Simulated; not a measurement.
# W6As6Li, r2SCAN: a self-consistent calculation at fixed positions

Program: an electronic-structure code (development build), plane waves with its own PAW datasets. The cell is a known structure type with other elements put in, at an estimated volume. It was generated, and needn't be a real material.

## Input

Lengths are in Å, energies in eV and positions fractional. Keys for the starting density, mixing and convergence are left out.

```yaml
crystal:
  lattice:
    - [5.452597, 0.0, 0.0]
    - [-2.726298, 4.722092, 0.0]
    - [0.0, 0.0, 8.348479]
  atoms:
    - { symbol: W, position: [0.5, 0.0, 0.2498] }
    - { symbol: W, position: [0.5, 0.5, 0.2498] }
    - { symbol: W, position: [0.0, 0.5, 0.2498] }
    - { symbol: W, position: [0.0, 0.5, 0.7502] }
    - { symbol: W, position: [0.5, 0.5, 0.7502] }
    - { symbol: W, position: [0.5, 0.0, 0.7502] }
    - { symbol: As, position: [0.0, 0.0, 0.3343] }
    - { symbol: As, position: [0.0, 0.0, 0.6657] }
    - { symbol: As, position: [0.3333, 0.6667, 0.5] }
    - { symbol: As, position: [0.6666, 0.3333, 0.5] }
    - { symbol: Li, position: [0.0, 0.0, 0.0] }
    - { symbol: As, position: [0.3333, 0.6667, 0.0] }
    - { symbol: As, position: [0.6666, 0.3333, 0.0] }
kpoints:
  mp_grid: { grid: [4, 4, 2], shift: [0.0, 0.0, 0.0] }
magnetization:
  spin_polarized: false
scf:
  occupations: { method: methfessel_paxton, width: 0.0281 }
  lower_state_search: "off"
hamiltonian:
  pseudopotentials: { kind: paw }
  xc: r2scan
basis:
  ecutwfc: 500
```

## Result

- Free energy: -91772.5096 eV per cell, -7059.4238 eV per atom (its zero depends on the PAW datasets)
- Energy extrapolated to zero smearing: -91772.5094 eV per cell
- Valence electrons: 177
- k-points at the start of the run: 14
- Spin: not polarised

Electrons near each atom are the smooth valence density's integral over a sphere (radii in Å: W 1.40, As 1.40, Li 1.40). The spheres may overlap, only waves up to 11 Å⁻¹ are summed, and the values aren't ionic charges.

| Atom | Electrons |
|---|---|
| W 1 | 12.70 |
| W 2 | 12.70 |
| W 3 | 12.70 |
| W 4 | 12.70 |
| W 5 | 12.70 |
| W 6 | 12.70 |
| As 7 | 14.12 |
| As 8 | 14.12 |
| As 9 | 14.49 |
| As 10 | 14.49 |
| Li 11 | 2.54 |
| As 12 | 14.51 |
| As 13 | 14.51 |

Long-wave Fourier components of the smooth valence density, as its integral over the cell times exp(-iG·r), in electrons:

| h k l | d, Å | Re | Im |
|---|---|---|---|
| 0 0 1 | 8.348 | -11.4 | 0.00 |
| 0 1 0 | 4.722 | -19.0 | 0.00 |
| 1 -1 0 | 4.722 | -19.0 | -0.01 |
| 1 0 0 | 4.722 | -19.0 | -0.01 |
| 0 0 2 | 4.174 | -20.8 | 0.00 |
| 0 1 1 | 4.110 | -9.87 | 0.00 |
| 0 1 -1 | 4.110 | -9.87 | 0.00 |
| 1 0 1 | 4.110 | -9.87 | 0.00 |
| 1 0 -1 | 4.110 | -9.87 | 0.00 |
| 1 -1 1 | 4.110 | -9.87 | 0.00 |
| 1 -1 -1 | 4.110 | -9.87 | 0.00 |
| 0 1 2 | 3.127 | -13.4 | 0.00 |
| 0 1 -2 | 3.127 | -13.4 | 0.00 |
| 1 0 2 | 3.127 | -13.4 | -0.01 |

This state isn't known to be the ground state.
